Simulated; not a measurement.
# SnSb, r2SCAN: a self-consistent calculation at fixed positions

Program: an electronic-structure code (development build), plane waves with its own PAW datasets. The cell matches entry 1538645 of the Crystallography Open Database, at 1.035 times its volume per atom.

## Input

Lengths are in Å, energies in eV and positions fractional. Keys for the starting density, mixing and convergence are left out.

```yaml
crystal:
  lattice:
    - [3.542092, 0.0, 0.0]
    - [0.0, 3.542092, 0.0]
    - [0.0, 0.0, 3.542092]
  atoms:
    - { symbol: Sn, position: [0.5, 0.5, 0.5] }
    - { symbol: Sb, position: [0.0, 0.0, 0.0] }
kpoints:
  mp_grid: { grid: [5, 5, 5], shift: [0.0, 0.0, 0.0] }
magnetization:
  spin_polarized: false
scf:
  occupations: { method: tetrahedron }
  lower_state_search: "off"
hamiltonian:
  pseudopotentials: { kind: paw }
  xc: r2scan
basis:
  ecutwfc: 500
```

## Result

- Free energy: -12536.7075 eV per cell, -6268.3537 eV per atom (its zero depends on the PAW datasets)
- Valence electrons: 29
- k-points at the start of the run: 10
- Spin: not polarised

Electrons near each atom are the smooth valence density's integral over a sphere (radii in Å: Sn 1.40, Sb 1.40). The spheres may overlap, only waves up to 11 Å⁻¹ are summed, and the values aren't ionic charges.

| Atom | Electrons |
|---|---|
| Sn 1 | 12.30 |
| Sb 2 | 13.20 |

Long-wave Fourier components of the smooth valence density, as the integral over the cell of the density times exp(-iG·r), in electrons:

| h k l | d, Å | Re | Im |
|---|---|---|---|
| 0 0 1 | 3.542 | 0.80 | 0.00 |
| 0 1 0 | 3.542 | 0.80 | 0.00 |
| 1 0 0 | 3.542 | 0.80 | 0.00 |
| 0 1 1 | 2.505 | 14.3 | 0.00 |
| 0 1 -1 | 2.505 | 14.3 | 0.00 |
| 1 0 1 | 2.505 | 14.3 | 0.00 |
| 1 0 -1 | 2.505 | 14.3 | 0.00 |
| 1 1 0 | 2.505 | 14.3 | 0.00 |
| 1 -1 0 | 2.505 | 14.3 | 0.00 |
| 1 1 1 | 2.045 | 0.61 | 0.00 |
| 1 1 -1 | 2.045 | 0.61 | 0.00 |
| 1 -1 1 | 2.045 | 0.61 | 0.00 |
| 1 -1 -1 | 2.045 | 0.61 | 0.00 |
| 0 0 2 | 1.771 | 9.27 | 0.00 |

This state isn't known to be the ground state.
